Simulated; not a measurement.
# Cr2Eu2S4O2, a composed functional: a self-consistent calculation at fixed positions

Program: an electronic-structure code (development build), plane waves with its own PAW datasets. The cell is a known structure type with other elements put in, then strained and with its atoms displaced. It was generated, and needn't be a real material.

## Input

Lengths are in Å, energies in eV and positions fractional. Keys for the starting density, mixing and convergence are left out.

```yaml
crystal:
  lattice:
    - [0.00775, -0.00327, 3.671935]
    - [0.007273, -7.903994, 0.007042]
    - [5.737233, 9.9e-05, 1.84802]
  atoms:
    - { symbol: Cr, position: [0.47438, 0.501232, 0.008392] }
    - { symbol: Cr, position: [0.003485, 0.006192, 0.998255] }
    - { symbol: Eu, position: [0.291982, 0.812676, 0.493588] }
    - { symbol: Eu, position: [0.733576, 0.222877, 0.524971] }
    - { symbol: S, position: [0.505462, 0.800221, 0.939953] }
    - { symbol: S, position: [0.470814, 0.207845, 0.093295] }
    - { symbol: O, position: [0.817032, 0.945499, 0.333943] }
    - { symbol: O, position: [0.188931, 0.056921, 0.653426] }
    - { symbol: S, position: [0.864229, 0.519762, 0.251757] }
    - { symbol: S, position: [0.158794, 0.461597, 0.738974] }
kpoints:
  mp_grid: { grid: [5, 3, 3], shift: [0.0, 0.0, 0.0] }
magnetization:
  spin_polarized: false
scf:
  occupations: { method: fermi_dirac }
  lower_state_search: "off"
hamiltonian:
  pseudopotentials: { kind: paw }
  xc:
    exchange: { pbe: { weight: 1.0, kappa: 0.808, mu: 0.2625 } }
    correlation: pbe
basis:
  ecutwfc: 420
```

## Result

- Free energy: -29193.3719 eV per cell, -2919.3372 eV per atom (its zero depends on the PAW datasets)
- Energy extrapolated to zero smearing: -29192.5130 eV per cell
- Valence electrons: 98
- k-points at the start of the run: 23
- Spin: not polarised

Electrons near each atom are the smooth valence density's integral over a sphere (radii in Å: Cr 1.40, Eu 1.40, S 1.32, O 0.95). The spheres may overlap, only waves up to 11 Å⁻¹ are summed, and the values aren't ionic charges.

| Atom | Electrons |
|---|---|
| Cr 1 | 13.64 |
| Cr 2 | 13.50 |
| Eu 3 | 14.89 |
| Eu 4 | 14.76 |
| S 5 | 5.40 |
| S 6 | 5.41 |
| O 7 | 5.70 |
| O 8 | 5.72 |
| S 9 | 5.44 |
| S 10 | 5.41 |

Long-wave Fourier components of the smooth valence density, as its integral over the cell times exp(-iG·r), in electrons:

| h k l | d, Å | Re | Im |
|---|---|---|---|
| 0 1 0 | 7.904 | 11.8 | -2.14 |
| 0 0 1 | 5.733 | -1.24 | -0.03 |
| 0 1 1 | 4.642 | -6.68 | 1.48 |
| 0 1 -1 | 4.640 | -13.4 | 0.29 |
| 0 2 0 | 3.952 | 10.8 | 4.48 |
| 1 0 1 | 3.501 | 6.45 | -1.41 |
| 1 0 0 | 3.493 | -2.59 | -2.44 |
| 0 2 1 | 3.255 | 30.1 | -5.84 |
| 0 2 -1 | 3.253 | 25.5 | -2.66 |
| 1 1 1 | 3.204 | 5.28 | 5.24 |
| 1 -1 1 | 3.199 | 32.8 | 1.49 |
| 1 1 0 | 3.196 | 31.0 | -2.60 |
| 1 -1 0 | 3.193 | 1.83 | 1.34 |
| 0 0 2 | 2.867 | 30.2 | -4.03 |

This state isn't known to be the ground state.
